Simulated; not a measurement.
# Ga4Ru4, r2SCAN: a self-consistent calculation at fixed positions

Program: an electronic-structure code (development build), plane waves with its own PAW datasets. The cell is strained, with displaced atoms. It was generated, and needn't be a real material.

## Input

Lengths are in Å, energies in eV and positions fractional. Keys for the starting density, mixing and convergence are left out.

```yaml
crystal:
  lattice:
    - [5.990428, 3.079696, 0.044683]
    - [-0.079472, 6.318335, -0.04932]
    - [0.034672, -0.02466, 2.917074]
  atoms:
    - { symbol: Ga, position: [0.001673, 0.018998, 0.082858] }
    - { symbol: Ga, position: [0.027754, 0.434485, 0.968046] }
    - { symbol: Ga, position: [0.530031, 0.209882, 0.946015] }
    - { symbol: Ga, position: [0.471691, 0.745707, 0.053231] }
    - { symbol: Ru, position: [0.234653, 0.135029, 0.369301] }
    - { symbol: Ru, position: [0.229263, 0.632117, 0.468106] }
    - { symbol: Ru, position: [0.748471, 0.406977, 0.520759] }
    - { symbol: Ru, position: [0.754764, 0.892963, 0.510848] }
kpoints:
  mp_grid: { grid: [3, 3, 6], shift: [0.5, 0.5, 0.5] }
magnetization:
  spin_polarized: false
scf:
  occupations: { method: fermi_dirac }
  lower_state_search: "off"
hamiltonian:
  pseudopotentials: { kind: paw }
  xc: r2scan
basis:
  ecutwfc: 500
```

## Result

- Free energy: -38723.4246 eV per cell, -4840.4281 eV per atom (its zero depends on the PAW datasets)
- Energy extrapolated to zero smearing: -38723.3272 eV per cell
- Valence electrons: 116
- k-points at the start of the run: 27
- Spin: not polarised

Electrons near each atom are the smooth valence density's integral over a sphere (radii in Å: Ga 1.40, Ru 1.40). The spheres may overlap, only waves up to 11 Å⁻¹ are summed, and the values aren't ionic charges.

| Atom | Electrons |
|---|---|
| Ga 1 | 12.79 |
| Ga 2 | 12.95 |
| Ga 3 | 12.53 |
| Ga 4 | 12.47 |
| Ru 5 | 15.79 |
| Ru 6 | 15.23 |
| Ru 7 | 15.39 |
| Ru 8 | 15.29 |

Long-wave Fourier components of the smooth valence density, as the integral over the cell of the density times exp(-iG·r), in electrons:

| h k l | d, Å | Re | Im |
|---|---|---|---|
| 1 0 0 | 6.027 | 3.69 | -1.85 |
| 0 1 0 | 5.654 | 2.55 | -4.83 |
| 1 1 0 | 5.537 | 0.74 | -3.91 |
| 1 -1 0 | 3.430 | -3.04 | 6.32 |
| 2 1 0 | 3.352 | -4.38 | -1.91 |
| 1 2 0 | 3.158 | -5.06 | 14.9 |
| 2 0 0 | 3.014 | -3.76 | -7.56 |
| 0 0 1 | 2.916 | -0.99 | -9.66 |
| 0 2 0 | 2.827 | 1.76 | -1.26 |
| 2 2 0 | 2.768 | -8.55 | -1.93 |
| 1 0 1 | 2.649 | -12.5 | -7.79 |
| 0 1 -1 | 2.619 | 1.12 | 2.09 |
| 1 0 -1 | 2.602 | 8.31 | -0.89 |
| 1 1 -1 | 2.584 | 7.69 | -1.52 |

This state isn't known to be the ground state.
